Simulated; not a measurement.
# Se8Mo6Ca, BLYP: a self-consistent calculation at fixed positions

Program: an electronic-structure code (development build), plane waves with its own PAW datasets. The cell is a known structure type with other elements put in, at an estimated volume. It was generated, and needn't be a real material.

## Input

Lengths are in Å, energies in eV and positions fractional. Keys for the starting density, mixing and convergence are left out.

```yaml
crystal:
  lattice:
    - [6.893587, 0.0, 0.0]
    - [0.120551, 6.892536, 0.0]
    - [0.120551, 0.118461, 6.891518]
  atoms:
    - { symbol: Se, position: [0.379, 0.1308, 0.7357] }
    - { symbol: Se, position: [0.7357, 0.379, 0.1308] }
    - { symbol: Se, position: [0.1308, 0.7357, 0.379] }
    - { symbol: Se, position: [0.621, 0.8692, 0.2643] }
    - { symbol: Se, position: [0.2643, 0.621, 0.8692] }
    - { symbol: Se, position: [0.8692, 0.2643, 0.621] }
    - { symbol: Se, position: [0.241, 0.241, 0.241] }
    - { symbol: Se, position: [0.759, 0.759, 0.759] }
    - { symbol: Mo, position: [0.229, 0.4192, 0.5631] }
    - { symbol: Mo, position: [0.5631, 0.229, 0.4192] }
    - { symbol: Mo, position: [0.4192, 0.5631, 0.229] }
    - { symbol: Mo, position: [0.771, 0.5808, 0.4369] }
    - { symbol: Mo, position: [0.4369, 0.771, 0.5808] }
    - { symbol: Mo, position: [0.5808, 0.4369, 0.771] }
    - { symbol: Ca, position: [0.0, 0.0, 0.0] }
kpoints:
  mp_grid: { grid: [3, 3, 3], shift: [0.0, 0.0, 0.0] }
magnetization:
  spin_polarized: false
scf:
  occupations: { method: fermi_dirac }
  lower_state_search: "off"
hamiltonian:
  pseudopotentials: { kind: paw }
  xc: blyp
basis:
  ecutwfc: 420
```

## Result

- Free energy: -75488.3494 eV per cell, -5032.5566 eV per atom (its zero depends on the PAW datasets)
- Energy extrapolated to zero smearing: -75488.1877 eV per cell
- Valence electrons: 222
- k-points at the start of the run: 6
- Spin: not polarised

Electrons near each atom are the smooth valence density's integral over a sphere (radii in Å: Se 1.40, Mo 1.40, Ca 1.40). The spheres may overlap, only waves up to 11 Å⁻¹ are summed, and the values aren't ionic charges.

| Atom | Electrons |
|---|---|
| Se 1 | 15.26 |
| Se 2 | 15.26 |
| Se 3 | 15.26 |
| Se 4 | 15.26 |
| Se 5 | 15.26 |
| Se 6 | 15.26 |
| Se 7 | 15.23 |
| Se 8 | 15.23 |
| Mo 9 | 12.80 |
| Mo 10 | 12.80 |
| Mo 11 | 12.80 |
| Mo 12 | 12.80 |
| Mo 13 | 12.80 |
| Mo 14 | 12.80 |
| Ca 15 | 8.32 |

Long-wave Fourier components of the smooth valence density, as its integral over the cell times exp(-iG·r), in electrons:

| h k l | d, Å | Re | Im |
|---|---|---|---|
| 0 0 1 | 6.891 | -34.8 | 0.00 |
| 0 1 0 | 6.891 | -34.8 | 0.00 |
| 1 0 0 | 6.891 | -34.8 | 0.00 |
| 0 1 1 | 4.915 | 6.36 | 0.00 |
| 1 0 1 | 4.915 | 6.36 | 0.00 |
| 1 1 0 | 4.915 | 6.36 | 0.00 |
| 0 1 -1 | 4.832 | 7.27 | 0.00 |
| 1 0 -1 | 4.832 | 7.27 | 0.00 |
| 1 -1 0 | 4.832 | 7.27 | 0.00 |
| 1 1 1 | 4.049 | 18.5 | 0.00 |
| 1 1 -1 | 3.956 | 15.2 | 0.00 |
| 1 -1 1 | 3.956 | 15.2 | 0.00 |
| 1 -1 -1 | 3.956 | 15.2 | 0.00 |
| 0 0 2 | 3.446 | -36.5 | 0.00 |

This state isn't known to be the ground state.
